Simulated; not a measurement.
# Dy2Eu2Cu2Se2, a composed functional: a self-consistent calculation at fixed positions

Program: an electronic-structure code (development build), plane waves with its own PAW datasets. The cell is a known structure type with other elements put in, at an estimated volume. It was generated, and needn't be a real material.

## Input

Lengths are in Å, energies in eV and positions fractional. Keys for the starting density, mixing and convergence are left out.

```yaml
crystal:
  lattice:
    - [4.256393, 0.0, 0.0]
    - [0.0, 4.256393, 0.0]
    - [0.0, 0.0, 9.248239]
  atoms:
    - { symbol: Dy, position: [0.25, 0.75, 0.5] }
    - { symbol: Dy, position: [0.75, 0.25, 0.5] }
    - { symbol: Eu, position: [0.25, 0.25, 0.1635] }
    - { symbol: Eu, position: [0.75, 0.75, 0.8365] }
    - { symbol: Cu, position: [0.25, 0.75, 0.0] }
    - { symbol: Cu, position: [0.75, 0.25, 0.0] }
    - { symbol: Se, position: [0.25, 0.25, 0.6698] }
    - { symbol: Se, position: [0.75, 0.75, 0.3302] }
kpoints:
  mp_grid: { grid: [4, 4, 2], shift: [0.0, 0.0, 0.5] }
magnetization:
  spin_polarized: false
scf:
  occupations: { method: fermi_dirac }
  lower_state_search: "off"
hamiltonian:
  pseudopotentials: { kind: paw }
  xc:
    exchange: { pbe: { weight: 1.0, kappa: 1.241, mu: 0.2628 } }
    correlation: pbe
basis:
  ecutwfc: 420
```

## Result

- Free energy: -63260.2877 eV per cell, -7907.5360 eV per atom (its zero depends on the PAW datasets)
- Energy extrapolated to zero smearing: -63258.9976 eV per cell
- Valence electrons: 144
- k-points at the start of the run: 6
- Spin: not polarised

Electrons near each atom are the smooth valence density's integral over a sphere (radii in Å: Dy 1.40, Eu 1.40, Cu 1.40, Se 1.40). The spheres may overlap, only waves up to 11 Å⁻¹ are summed, and the values aren't ionic charges.

| Atom | Electrons |
|---|---|
| Dy 1 | 18.40 |
| Dy 2 | 18.40 |
| Eu 3 | 14.97 |
| Eu 4 | 14.97 |
| Cu 5 | 18.72 |
| Cu 6 | 18.72 |
| Se 7 | 15.40 |
| Se 8 | 15.40 |

Long-wave Fourier components of the smooth valence density, as its integral over the cell times exp(-iG·r), in electrons:

| h k l | d, Å | Re | Im |
|---|---|---|---|
| 0 0 1 | 9.248 | 0.74 | 0.00 |
| 0 0 2 | 4.624 | 39.7 | 0.00 |
| 0 1 1 | 3.866 | 1.96 | 0.00 |
| 0 1 -1 | 3.866 | -1.96 | 0.00 |
| 1 0 1 | 3.866 | 1.96 | 0.00 |
| 1 0 -1 | 3.866 | -1.96 | 0.00 |
| 0 1 2 | 3.132 | -36.7 | 0.00 |
| 0 1 -2 | 3.132 | 36.7 | 0.00 |
| 1 0 2 | 3.132 | -36.7 | 0.00 |
| 1 0 -2 | 3.132 | 36.7 | 0.00 |
| 0 0 3 | 3.083 | 6.06 | 0.00 |
| 1 1 0 | 3.010 | 13.2 | 0.00 |
| 1 -1 0 | 3.010 | -13.2 | 0.00 |
| 1 1 1 | 2.862 | 4.64 | 0.00 |

A later search on this cell and these settings reached a state 6.0 meV per atom lower, so the state above isn't the ground state.
